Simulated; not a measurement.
# Si4Co2Tb2, r2SCAN: a self-consistent calculation at fixed positions

Program: an electronic-structure code (development build), plane waves with its own PAW datasets. The cell is strained, with displaced atoms. It was generated, and needn't be a real material.

## Input

Lengths are in Å, energies in eV and positions fractional. Keys for the starting density, mixing and convergence are left out.

```yaml
crystal:
  lattice:
    - [4.111106, 0.019877, 0.018636]
    - [2.015379, -8.269317, 0.017255]
    - [-0.01835, 0.003866, -4.030903]
  atoms:
    - { symbol: Si, position: [0.725261, 0.481098, 0.786117] }
    - { symbol: Si, position: [0.23487, 0.491534, 0.222825] }
    - { symbol: Co, position: [0.31666, 0.346195, 0.749513] }
    - { symbol: Co, position: [0.674108, 0.656174, 0.237365] }
    - { symbol: Tb, position: [0.044161, 0.802207, 0.740552] }
    - { symbol: Tb, position: [0.822206, 0.207035, 0.251958] }
    - { symbol: Si, position: [0.439068, 0.087235, 0.746365] }
    - { symbol: Si, position: [0.506541, 0.907713, 0.236084] }
kpoints:
  mp_grid: { grid: [5, 2, 5], shift: [0.0, 0.5, 0.5] }
magnetization:
  spin_polarized: false
scf:
  occupations: { method: fermi_dirac, width: 0.0258 }
  lower_state_search: standard
hamiltonian:
  pseudopotentials: { kind: paw }
  xc: r2scan
basis:
  ecutwfc: 500
```

## Result

- Free energy: -32726.5629 eV per cell, -4090.8204 eV per atom (its zero depends on the PAW datasets)
- Energy extrapolated to zero smearing: -32726.5546 eV per cell
- Valence electrons: 88
- k-points at the start of the run: 25
- Spin: not polarised

Electrons near each atom are the smooth valence density's integral over a sphere (radii in Å: Si 1.40, Co 1.39, Tb 1.40). The spheres may overlap, only waves up to 11 Å⁻¹ are summed, and the values aren't ionic charges.

| Atom | Electrons |
|---|---|
| Si 1 | 3.55 |
| Si 2 | 3.52 |
| Co 3 | 17.31 |
| Co 4 | 17.08 |
| Tb 5 | 16.78 |
| Tb 6 | 16.82 |
| Si 7 | 3.64 |
| Si 8 | 3.72 |

Long-wave Fourier components of the smooth valence density, as its integral over the cell times exp(-iG·r), in electrons:

| h k l | d, Å | Re | Im |
|---|---|---|---|
| 0 1 0 | 8.279 | -9.01 | -0.66 |
| 0 2 0 | 4.139 | -28.4 | 2.31 |
| 0 0 1 | 4.031 | 1.04 | 0.01 |
| 1 0 0 | 3.999 | 3.15 | 7.72 |
| 1 1 0 | 3.981 | 3.84 | 8.00 |
| 0 1 -1 | 3.627 | -1.14 | -0.18 |
| 0 1 1 | 3.621 | -1.79 | 1.00 |
| 1 -1 0 | 3.312 | 15.7 | -3.54 |
| 1 2 0 | 3.282 | 18.4 | -2.45 |
| 0 2 -1 | 2.891 | 34.6 | -2.24 |
| 0 2 1 | 2.885 | -33.3 | 0.01 |
| 1 0 -1 | 2.851 | -35.0 | -5.18 |
| 1 1 -1 | 2.846 | 30.2 | 3.28 |
| 1 0 1 | 2.827 | 32.3 | 7.20 |

This state isn't known to be the ground state.
